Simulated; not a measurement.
# H2I4O2, PBE: a self-consistent calculation at fixed positions

Program: an electronic-structure code (development build), plane waves with its own PAW datasets. The cell is a known structure type with other elements put in, at an estimated volume, with no exact symmetry. It was generated, and needn't be a real material.

## Input

Lengths are in Å, energies in eV and positions fractional. Keys for the starting density, mixing and convergence are left out.

```yaml
crystal:
  lattice:
    - [0.00456278, 3.61520548, 0.00784181]
    - [7.19707116, -1.79856415, -0.01596132]
    - [1.86972746, -0.01228501, -6.7506879]
  atoms:
    - { symbol: H, position: [0.99914, 0.99258, 0.705766] }
    - { symbol: H, position: [0.982318, 0.003239, 0.288816] }
    - { symbol: I, position: [0.173893, 0.266979, 0.932886] }
    - { symbol: I, position: [0.871273, 0.751653, 0.07051] }
    - { symbol: I, position: [0.137327, 0.315325, 0.414466] }
    - { symbol: I, position: [0.819682, 0.697199, 0.579376] }
    - { symbol: O, position: [0.506133, 0.994709, 0.699792] }
    - { symbol: O, position: [0.511355, 0.995218, 0.285416] }
kpoints:
  mp_grid: { grid: [5, 3, 3], shift: [0.5, 0.0, 0.0] }
magnetization:
  spin_polarized: true
scf:
  occupations: { method: fermi_dirac }
hamiltonian:
  pseudopotentials: { kind: paw }
  xc: pbe
basis:
  ecutwfc: 420
```

## Result

- Free energy: -31205.9246 eV per cell, -3900.7406 eV per atom (its zero depends on the PAW datasets)
- Energy extrapolated to zero smearing: -31205.7717 eV per cell
- Valence electrons: 82
- k-points at the start of the run: 23
- Spin: collinear
- Total spin moment of the cell: about 3.0 μB

Electrons near each atom are the smooth valence density's integral over a sphere (radii in Å: H 0.66, I 1.40, O 0.95). The spheres may overlap, only waves up to 11 Å⁻¹ are summed, and the values aren't ionic charges. The spin moments are the program's own, from other spheres that don't overlap.

| Atom | Electrons | Spin moment, μB |
|---|---|---|
| H 1 | 0.38 | -0.04 |
| H 2 | 0.39 | -0.04 |
| I 3 | 14.87 | 0.18 |
| I 4 | 14.86 | 0.21 |
| I 5 | 14.85 | 0.16 |
| I 6 | 14.85 | 0.19 |
| O 7 | 5.23 | 0.79 |
| O 8 | 5.24 | 0.73 |

Long-wave Fourier components of the smooth valence density, as its integral over the cell times exp(-iG·r), in electrons:

| h k l | d, Å | Re | Im |
|---|---|---|---|
| 0 1 0 | 6.935 | 0.70 | 0.88 |
| 0 0 1 | 6.747 | -2.24 | -0.94 |
| 0 1 1 | 5.654 | 3.10 | -0.89 |
| 0 1 -1 | 4.294 | 4.94 | -0.56 |
| 1 0 0 | 3.501 | 16.8 | 0.37 |
| 1 -1 0 | 3.495 | 22.4 | 1.72 |
| 0 2 1 | 3.488 | -2.09 | 1.11 |
| 0 2 0 | 3.467 | -28.0 | 4.53 |
| 0 1 2 | 3.416 | 20.9 | -2.35 |
| 0 0 2 | 3.374 | 16.6 | -0.62 |
| 1 -1 -1 | 3.199 | 3.41 | -4.78 |
| 1 0 1 | 3.192 | 1.99 | -5.70 |
| 1 0 -1 | 3.030 | 4.50 | -0.84 |
| 1 -1 1 | 3.016 | 9.24 | -1.37 |

This state isn't known to be the ground state.
